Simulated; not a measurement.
# O6Ba2Si2Ca, r2SCAN: a self-consistent calculation at fixed positions

Program: an electronic-structure code (development build), plane waves with its own PAW datasets. The cell is a known structure type with other elements put in, at an estimated volume. It was generated, and needn't be a real material.

## Input

Lengths are in Å, energies in eV and positions fractional. Keys for the starting density, mixing and convergence are left out.

```yaml
crystal:
  lattice:
    - [0.0, 5.687192, 0.0]
    - [5.044346, -2.843596, 0.0]
    - [-1.636293, 2.843596, -6.053257]
  atoms:
    - { symbol: O, position: [0.278, 0.378, 0.822] }
    - { symbol: O, position: [0.722, 0.622, 0.178] }
    - { symbol: Ba, position: [0.21117, 0.73919, 0.31685] }
    - { symbol: Ba, position: [0.78883, 0.26081, 0.68315] }
    - { symbol: O, position: [0.297, 0.7617, 0.7257] }
    - { symbol: O, position: [0.261, 0.2383, 0.2743] }
    - { symbol: O, position: [0.703, 0.2383, 0.2743] }
    - { symbol: O, position: [0.739, 0.7617, 0.7257] }
    - { symbol: Si, position: [0.437, 0.626, 0.752] }
    - { symbol: Si, position: [0.563, 0.374, 0.248] }
    - { symbol: Ca, position: [0.0, 0.0, 0.0] }
kpoints:
  mp_grid: { grid: [4, 4, 3], shift: [0.5, 0.5, 0.0] }
magnetization:
  spin_polarized: false
scf:
  occupations: { method: fermi_dirac, width: 0.0552 }
  lower_state_search: "off"
hamiltonian:
  pseudopotentials: { kind: paw }
  xc: r2scan
basis:
  ecutwfc: 500
```

## Result

- Free energy: -18450.7084 eV per cell, -1677.3371 eV per atom (its zero depends on the PAW datasets)
- Energy extrapolated to zero smearing: -18450.6957 eV per cell
- Valence electrons: 74
- k-points at the start of the run: 24
- Spin: not polarised

Electrons near each atom are the smooth valence density's integral over a sphere (radii in Å: O 0.95, Ba 1.40, Si 1.40, Ca 1.40). The spheres may overlap, only waves up to 11 Å⁻¹ are summed, and the values aren't ionic charges.

| Atom | Electrons |
|---|---|
| O 1 | 5.98 |
| O 2 | 5.98 |
| Ba 3 | 7.35 |
| Ba 4 | 7.35 |
| O 5 | 5.96 |
| O 6 | 5.96 |
| O 7 | 5.96 |
| O 8 | 5.96 |
| Si 9 | 9.11 |
| Si 10 | 9.11 |
| Ca 11 | 8.47 |

Long-wave Fourier components of the smooth valence density, as its integral over the cell times exp(-iG·r), in electrons:

| h k l | d, Å | Re | Im |
|---|---|---|---|
| 0 0 1 | 6.053 | 3.93 | 0.00 |
| 0 1 0 | 4.870 | -2.88 | 0.00 |
| 1 0 0 | 4.775 | 0.30 | 0.00 |
| 1 -1 1 | 4.775 | 0.30 | 0.00 |
| 0 1 -1 | 4.396 | 11.1 | 0.00 |
| 1 0 1 | 4.356 | 6.39 | 0.00 |
| 1 -1 0 | 4.356 | 6.39 | 0.00 |
| 0 1 1 | 3.387 | -4.17 | 0.00 |
| 1 0 -1 | 3.341 | 3.07 | 0.00 |
| 1 -1 2 | 3.341 | 3.08 | 0.00 |
| 0 0 2 | 3.027 | -24.1 | 0.00 |
| 0 1 -2 | 2.937 | 4.36 | 0.00 |
| 1 0 2 | 2.934 | 22.0 | 0.00 |
| 1 -1 -1 | 2.934 | 22.0 | 0.00 |

This state isn't known to be the ground state.
